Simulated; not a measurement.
# Cu2Si2Dy2, PBE: a self-consistent calculation at fixed positions

Program: an electronic-structure code (development build), plane waves with its own PAW datasets. The cell is strained, with displaced atoms. It was generated, and needn't be a real material.

## Input

Lengths are in Å, energies in eV and positions fractional. Keys for the starting density, mixing and convergence are left out.

```yaml
crystal:
  lattice:
    - [2.041177, 3.536298, 0.015905]
    - [-2.036352, 3.533512, -0.004766]
    - [0.036975, 0.011504, 7.205191]
  atoms:
    - { symbol: Cu, position: [0.34914, 0.348993, 0.246267] }
    - { symbol: Cu, position: [0.684012, 0.673903, 0.730251] }
    - { symbol: Si, position: [0.353249, 0.319004, 0.750693] }
    - { symbol: Si, position: [0.680428, 0.657007, 0.252497] }
    - { symbol: Dy, position: [0.993829, 0.995511, 0.007024] }
    - { symbol: Dy, position: [0.999489, 0.005097, 0.506206] }
kpoints:
  mp_grid: { grid: [5, 5, 3], shift: [0.0, 0.5, 0.5] }
magnetization:
  spin_polarized: false
scf:
  occupations: { method: cold, width: 0.246 }
  lower_state_search: "off"
hamiltonian:
  pseudopotentials: { kind: paw }
  xc: pbe
basis:
  ecutwfc: 420
```

## Result

- Free energy: -35727.8590 eV per cell, -5954.6432 eV per atom (its zero depends on the PAW datasets)
- Energy extrapolated to zero smearing: -35727.6946 eV per cell
- Valence electrons: 86
- k-points at the start of the run: 38
- Spin: not polarised

Electrons near each atom are the smooth valence density's integral over a sphere (radii in Å: Cu 1.40, Si 1.40, Dy 1.40). The spheres may overlap, only waves up to 11 Å⁻¹ are summed, and the values aren't ionic charges.

| Atom | Electrons |
|---|---|
| Cu 1 | 18.91 |
| Cu 2 | 18.90 |
| Si 3 | 3.59 |
| Si 4 | 3.60 |
| Dy 5 | 17.99 |
| Dy 6 | 18.01 |

Long-wave Fourier components of the smooth valence density, as its integral over the cell times exp(-iG·r), in electrons:

| h k l | d, Å | Re | Im |
|---|---|---|---|
| 0 0 1 | 7.205 | -1.85 | -0.23 |
| 0 0 2 | 3.602 | -5.84 | -6.91 |
| 1 1 0 | 3.535 | 11.7 | 3.24 |
| 1 0 0 | 3.534 | 11.1 | 2.41 |
| 0 1 0 | 3.530 | 10.3 | 0.99 |
| 1 0 1 | 3.186 | -22.9 | 0.90 |
| 0 1 -1 | 3.179 | 23.6 | -3.17 |
| 1 1 1 | 3.178 | 24.5 | -1.47 |
| 1 1 -1 | 3.170 | -22.4 | 7.59 |
| 0 1 1 | 3.161 | -22.3 | 0.84 |
| 1 0 -1 | 3.160 | 23.9 | -3.97 |
| 1 0 2 | 2.536 | 38.1 | -0.80 |
| 0 1 -2 | 2.530 | 33.8 | -0.67 |
| 1 1 2 | 2.527 | 33.0 | -1.75 |

This state isn't known to be the ground state.
